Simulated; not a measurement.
# P2Ir3Pd, PBE +U: a self-consistent calculation at fixed positions

Program: an electronic-structure code (development build), plane waves with its own PAW datasets. The cell is a crystal's, with a point defect. It was generated, and needn't be a real material.

## Input

Lengths are in Å, energies in eV and positions fractional. Keys for the starting density, mixing and convergence are left out.

```yaml
crystal:
  lattice:
    - [-2.823337, 0.008423, 2.819063]
    - [2.8026, 0.027411, 2.798325]
    - [0.018988, 5.646068, 0.035834]
  atoms:
    - { symbol: P, position: [0.940514, 0.035977, 0.042017] }
    - { symbol: P, position: [0.500809, 0.564918, 0.485823] }
    - { symbol: Ir, position: [0.968309, 0.466312, 0.301641], spin: 1.0 }
    - { symbol: Pd, position: [0.469825, 0.015402, 0.681277], spin: 1.0 }
    - { symbol: Ir, position: [0.976583, 0.487303, 0.740862], spin: 1.0 }
    - { symbol: Ir, position: [0.474932, 0.980319, 0.24929], spin: 1.0 }
kpoints:
  mp_grid: { grid: [5, 5, 3], shift: [0.0, 0.5, 0.0] }
magnetization:
  spin_polarized: true
scf:
  occupations: { method: fermi_dirac }
hamiltonian:
  pseudopotentials: { kind: paw }
  xc: pbe
  hubbard:
    projectors: all-electron-ortho-atomic
    sites:
      - { species: Ir, l: d, u: 2.1, j: 0.59 }
      - { species: Pd, l: d, u: 2.56, j: 0.98 }
total_charge: 1
basis:
  ecutwfc: 420
```

## Result

- Free energy: -44304.4707 eV per cell, -7384.0785 eV per atom (its zero depends on the PAW datasets)
- Energy extrapolated to zero smearing: -44304.4307 eV per cell
- Valence electrons: 78
- k-points at the start of the run: 38
- Spin: collinear, with every site's spin moment under 0.01 μB

Electrons near each atom are the smooth valence density's integral over a sphere (radii in Å: P 1.39, Ir 1.40, Pd 1.40). The spheres may overlap, only waves up to 11 Å⁻¹ are summed, and the values aren't ionic charges.

| Atom | Electrons |
|---|---|
| P 1 | 5.17 |
| P 2 | 6.28 |
| Ir 3 | 16.40 |
| Pd 4 | 17.66 |
| Ir 5 | 16.00 |
| Ir 6 | 16.46 |

Long-wave Fourier components of the smooth valence density, as its integral over the cell times exp(-iG·r), in electrons:

| h k l | d, Å | Re | Im |
|---|---|---|---|
| 0 0 1 | 5.646 | -12.1 | -0.68 |
| 1 0 0 | 3.990 | -1.69 | 0.77 |
| 0 1 0 | 3.960 | 1.77 | -2.90 |
| 1 0 1 | 3.265 | 5.96 | 0.81 |
| 0 1 1 | 3.263 | 3.61 | -0.51 |
| 1 0 -1 | 3.252 | 3.74 | 0.95 |
| 0 1 -1 | 3.221 | 1.36 | 0.59 |
| 0 0 2 | 2.823 | -30.4 | -4.43 |
| 1 -1 0 | 2.813 | -35.9 | -2.39 |
| 1 1 0 | 2.808 | -34.6 | -9.92 |
| 1 1 1 | 2.527 | 4.37 | -0.18 |
| 1 -1 -1 | 2.525 | 3.79 | 2.52 |
| 1 -1 1 | 2.511 | 10.0 | 0.16 |
| 1 1 -1 | 2.502 | 9.65 | 4.42 |

This state isn't known to be the ground state.
